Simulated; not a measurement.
# Cs2Zr2Cu2Se6, PBE: a self-consistent calculation at fixed positions

Program: an electronic-structure code (development build), plane waves with its own PAW datasets. The cell is strained, with displaced atoms. It was generated, and needn't be a real material.

## Input

Lengths are in Å, energies in eV and positions fractional. Keys for the starting density, mixing and convergence are left out.

```yaml
crystal:
  lattice:
    - [3.889832, 0.010624, -0.025016]
    - [1.923357, -7.841662, -0.050413]
    - [0.065473, -0.048885, -10.173452]
  atoms:
    - { symbol: Cs, position: [0.748277, 0.51786, 0.748611] }
    - { symbol: Cs, position: [0.257365, 0.494662, 0.248374] }
    - { symbol: Zr, position: [0.991847, 0.003143, 0.000969] }
    - { symbol: Zr, position: [0.008695, 0.001577, 0.503206] }
    - { symbol: Cu, position: [0.441647, 0.077628, 0.755617] }
    - { symbol: Cu, position: [0.536787, 0.932216, 0.248065] }
    - { symbol: Se, position: [0.398781, 0.237285, 0.947858] }
    - { symbol: Se, position: [0.619431, 0.768515, 0.448927] }
    - { symbol: Se, position: [0.614584, 0.770857, 0.048591] }
    - { symbol: Se, position: [0.392178, 0.226249, 0.552954] }
    - { symbol: Se, position: [0.061571, 0.881871, 0.747711] }
    - { symbol: Se, position: [0.935911, 0.122209, 0.24688] }
kpoints:
  mp_grid: { grid: [5, 3, 2], shift: [0.5, 0.0, 0.0] }
magnetization:
  spin_polarized: false
scf:
  occupations: { method: fermi_dirac }
  lower_state_search: "off"
hamiltonian:
  pseudopotentials: { kind: paw }
  xc: pbe
basis:
  ecutwfc: 420
```

## Result

- Free energy: -65787.5852 eV per cell, -5482.2988 eV per atom (its zero depends on the PAW datasets)
- Energy extrapolated to zero smearing: -65787.5821 eV per cell
- Valence electrons: 176
- k-points at the start of the run: 16
- Spin: not polarised

Electrons near each atom are the smooth valence density's integral over a sphere (radii in Å: Cs 1.40, Zr 1.40, Cu 1.40, Se 1.40). The spheres may overlap, only waves up to 11 Å⁻¹ are summed, and the values aren't ionic charges.

| Atom | Electrons |
|---|---|
| Cs 1 | 6.72 |
| Cs 2 | 6.72 |
| Zr 3 | 9.95 |
| Zr 4 | 9.96 |
| Cu 5 | 18.75 |
| Cu 6 | 18.70 |
| Se 7 | 15.17 |
| Se 8 | 15.14 |
| Se 9 | 15.16 |
| Se 10 | 15.19 |
| Se 11 | 15.22 |
| Se 12 | 15.21 |

Long-wave Fourier components of the smooth valence density, as its integral over the cell times exp(-iG·r), in electrons:

| h k l | d, Å | Re | Im |
|---|---|---|---|
| 0 0 1 | 10.172 | 1.07 | 0.64 |
| 0 1 0 | 7.847 | 67.9 | -1.02 |
| 0 1 1 | 6.242 | 13.0 | -0.83 |
| 0 1 -1 | 6.184 | -12.9 | -0.67 |
| 0 0 2 | 5.086 | -11.4 | -0.60 |
| 0 1 2 | 4.287 | -17.2 | 0.15 |
| 0 1 -2 | 4.249 | -17.8 | 1.90 |
| 0 2 0 | 3.923 | -4.01 | -1.94 |
| 1 0 0 | 3.780 | -31.1 | -0.39 |
| 1 1 0 | 3.770 | -30.0 | 0.06 |
| 0 2 1 | 3.672 | 5.32 | -0.27 |
| 0 2 -1 | 3.649 | -5.15 | 2.35 |
| 1 0 1 | 3.555 | 18.9 | 1.09 |
| 1 1 1 | 3.553 | -15.5 | 1.07 |

This state isn't known to be the ground state.
